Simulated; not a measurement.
# Zr2Cr4, a composed functional: a self-consistent calculation at fixed positions

Program: an electronic-structure code (development build), plane waves with its own PAW datasets. The cell is strained, with displaced atoms. It was generated, and needn't be a real material.

## Input

Lengths are in Å, energies in eV and positions fractional. Keys for the starting density, mixing and convergence are left out.

```yaml
crystal:
  lattice:
    - [0.057703, 3.666731, 3.688513]
    - [3.571596, 0.121835, 3.624381]
    - [3.605601, 3.636604, 0.08783]
  atoms:
    - { symbol: Zr, position: [0.991912, 0.027139, 0.968484] }
    - { symbol: Zr, position: [0.275541, 0.24283, 0.229712] }
    - { symbol: Cr, position: [0.627417, 0.620196, 0.627271] }
    - { symbol: Cr, position: [0.123661, 0.612303, 0.646022] }
    - { symbol: Cr, position: [0.645337, 0.619743, 0.104193] }
    - { symbol: Cr, position: [0.600663, 0.140993, 0.638209] }
kpoints:
  mp_grid: { grid: [3, 3, 3], shift: [0, 0, 0] }
magnetization:
  spin_polarized: false
scf:
  occupations: { method: fermi_dirac, width: 0.0223 }
hamiltonian:
  pseudopotentials: { kind: paw }
  xc: { exchange: pbesol, correlation: pbesol, exx: { coeff: 0.245 } }
basis:
  ecutwfc: 420
```

## Result

The hybrid ran on the mesh above. Its free energy and density were then corrected to a 4×5×5 mesh, by adding the change that a PBEsol run showed between the two meshes.

- Free energy: -21711.8591 eV per cell, -3618.6432 eV per atom (its zero depends on the PAW datasets)
- Valence electrons: 80
- k-points at the start of the run: 14
- Spin: not polarised

Electrons near each atom are the smooth valence density's integral over a sphere (radii in Å: Zr 1.40, Cr 1.40). The spheres may overlap, only waves up to 11 Å⁻¹ are summed, and the values aren't ionic charges.

| Atom | Electrons |
|---|---|
| Zr 1 | 10.11 |
| Zr 2 | 10.10 |
| Cr 3 | 13.69 |
| Cr 4 | 13.75 |
| Cr 5 | 13.75 |
| Cr 6 | 13.78 |

Long-wave Fourier components of the smooth valence density, as the integral over the cell of the density times exp(-iG·r), in electrons:

| h k l | d, Å | Re | Im |
|---|---|---|---|
| 1 1 1 | 4.245 | -8.23 | -6.83 |
| 1 0 0 | 4.154 | -8.96 | 8.14 |
| 0 0 1 | 4.110 | -4.02 | 12.3 |
| 0 1 0 | 4.058 | -9.47 | 4.51 |
| 1 1 0 | 3.610 | -2.34 | -0.04 |
| 1 0 1 | 3.587 | 1.48 | 1.95 |
| 0 1 1 | 3.559 | -0.07 | -1.33 |
| 2 1 1 | 2.600 | 9.58 | 0.57 |
| 1 1 2 | 2.559 | 9.22 | -1.73 |
| 1 2 1 | 2.542 | 9.44 | 1.54 |
| 1 0 -1 | 2.527 | 9.21 | 0.88 |
| 1 -1 0 | 2.495 | 9.11 | -3.06 |
| 0 1 -1 | 2.493 | 8.65 | 1.04 |
| 2 2 1 | 2.207 | 14.3 | -13.3 |

This state isn't known to be the ground state. Spin polarisation was switched off, and a magnetic state may lie much lower.
